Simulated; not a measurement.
# YbNi2Si2, a composed functional: a self-consistent calculation at fixed positions

Program: an electronic-structure code (development build), plane waves with its own PAW datasets. The cell is a known structure type with other elements put in, at an estimated volume. It was generated, and needn't be a real material.

## Input

Lengths are in Å, energies in eV and positions fractional. Keys for the starting density, mixing and convergence are left out.

```yaml
crystal:
  lattice:
    - [0.0, 3.88146935, 0.0]
    - [3.88146935, 0.0, 0.0]
    - [1.94073417, 1.94073417, -5.0922562]
  atoms:
    - { symbol: Yb, position: [0.0, 0.0, 0.0], spin: 1.0 }
    - { symbol: Ni, position: [0.75, 0.25, 0.5], spin: 2.0 }
    - { symbol: Ni, position: [0.25, 0.75, 0.5], spin: 2.0 }
    - { symbol: Si, position: [0.3799, 0.3799, 0.2402] }
    - { symbol: Si, position: [0.6201, 0.6201, 0.7598] }
kpoints:
  mp_grid: { grid: [5, 5, 4], shift: [0, 0, 0] }
magnetization:
  spin_polarized: true
scf:
  occupations: { method: fermi_dirac }
hamiltonian:
  pseudopotentials: { kind: paw }
  xc:
    exchange: hjs_pbesol
    correlation: pbesol
    exx: { coeff: 0.177, omega: 0.295 }
basis:
  ecutwfc: 420
```

## Result

- Free energy: -26571.6334 eV per cell, -5314.3267 eV per atom (its zero depends on the PAW datasets)
- Energy extrapolated to zero smearing: -26571.5781 eV per cell
- Valence electrons: 68
- k-points at the start of the run: 33
- Spin: collinear
- Total spin moment of the cell: about 1.7 μB

Electrons near each atom are the smooth valence density's integral over a sphere (radii in Å: Yb 1.40, Ni 1.38, Si 1.40). The spheres may overlap, only waves up to 11 Å⁻¹ are summed, and the values aren't ionic charges. The spin moments are the program's own, from other spheres that don't overlap.

| Atom | Electrons | Spin moment, μB |
|---|---|---|
| Yb 1 | 22.07 | 0.53 |
| Ni 2 | 17.90 | 0.56 |
| Ni 3 | 17.90 | 0.56 |
| Si 4 | 3.65 | 0.03 |
| Si 5 | 3.65 | 0.03 |

Long-wave Fourier components of the smooth valence density, as its integral over the cell times exp(-iG·r), in electrons:

| h k l | d, Å | Re | Im |
|---|---|---|---|
| 0 0 1 | 5.092 | -11.6 | 0.00 |
| 0 1 0 | 3.627 | 15.7 | 0.00 |
| 1 0 0 | 3.627 | 15.7 | 0.00 |
| 1 0 1 | 3.627 | 15.7 | 0.00 |
| 0 1 1 | 3.627 | 15.7 | 0.00 |
| 1 1 1 | 2.745 | -9.02 | 0.00 |
| 1 -1 0 | 2.745 | -9.01 | 0.00 |
| 0 1 -1 | 2.555 | 15.5 | 0.00 |
| 1 0 -1 | 2.555 | 15.5 | 0.00 |
| 0 1 2 | 2.555 | 15.5 | 0.00 |
| 1 0 2 | 2.555 | 15.5 | 0.00 |
| 0 0 2 | 2.546 | 38.3 | 0.00 |
| 1 1 0 | 2.416 | 38.3 | 0.00 |
| 1 1 2 | 2.416 | 38.2 | 0.00 |

This state isn't known to be the ground state.
